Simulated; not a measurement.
# Fe2O2Cl2, r2SCAN: a self-consistent calculation at fixed positions

Program: an electronic-structure code (development build), plane waves with its own PAW datasets. The cell is strained, with displaced atoms. It was generated, and needn't be a real material.

## Input

Lengths are in Å, energies in eV and positions fractional. Keys for the starting density, mixing and convergence are left out.

```yaml
crystal:
  lattice:
    - [3.964449, -0.052001, -0.045448]
    - [-0.045761, 3.424061, -0.059519]
    - [-0.092714, -0.137977, 7.64667]
  atoms:
    - { symbol: Fe, position: [0.996117, 0.512489, 0.091927] }
    - { symbol: Fe, position: [0.497429, 0.000101, 0.902038] }
    - { symbol: O, position: [0.986298, 0.995618, 0.91953] }
    - { symbol: O, position: [0.504855, 0.492329, 0.083131] }
    - { symbol: Cl, position: [0.005264, 0.012098, 0.307216] }
    - { symbol: Cl, position: [0.496739, 0.508753, 0.697242] }
kpoints:
  mp_grid: { grid: [5, 5, 3], shift: [0.0, 0.0, 0.0] }
magnetization:
  spin_polarized: false
scf:
  occupations: { method: fermi_dirac, width: 0.0411 }
  lower_state_search: "off"
hamiltonian:
  pseudopotentials: { kind: paw }
  xc: r2scan
basis:
  ecutwfc: 500
```

## Result

- Free energy: -12274.8386 eV per cell, -2045.8064 eV per atom (its zero depends on the PAW datasets)
- Energy extrapolated to zero smearing: -12274.8065 eV per cell
- Valence electrons: 58
- k-points at the start of the run: 38
- Spin: not polarised

Electrons near each atom are the smooth valence density's integral over a sphere (radii in Å: Fe 1.40, O 0.95, Cl 1.28). The spheres may overlap, only waves up to 11 Å⁻¹ are summed, and the values aren't ionic charges.

| Atom | Electrons |
|---|---|
| Fe 1 | 15.69 |
| Fe 2 | 15.74 |
| O 3 | 5.61 |
| O 4 | 5.59 |
| Cl 5 | 6.18 |
| Cl 6 | 6.21 |

Long-wave Fourier components of the smooth valence density, as its integral over the cell times exp(-iG·r), in electrons:

| h k l | d, Å | Re | Im |
|---|---|---|---|
| 0 0 1 | 7.641 | 30.4 | 0.43 |
| 1 0 0 | 3.962 | -0.03 | 0.46 |
| 0 0 2 | 3.821 | 7.31 | 0.49 |
| 1 0 -1 | 3.553 | 0.07 | 17.6 |
| 1 0 1 | 3.483 | 0.27 | -16.0 |
| 0 1 0 | 3.421 | 0.05 | 0.77 |
| 0 1 -1 | 3.165 | -0.14 | -9.72 |
| 0 1 1 | 3.082 | -0.38 | 11.1 |
| 1 0 -2 | 2.784 | 0.76 | 9.60 |
| 1 0 2 | 2.718 | 1.21 | -8.73 |
| 1 -1 0 | 2.625 | -7.21 | -1.00 |
| 0 1 -2 | 2.596 | -1.23 | -29.1 |
| 1 1 0 | 2.556 | -7.39 | 0.54 |
| 0 0 3 | 2.547 | 0.24 | -0.45 |

This state isn't known to be the ground state.
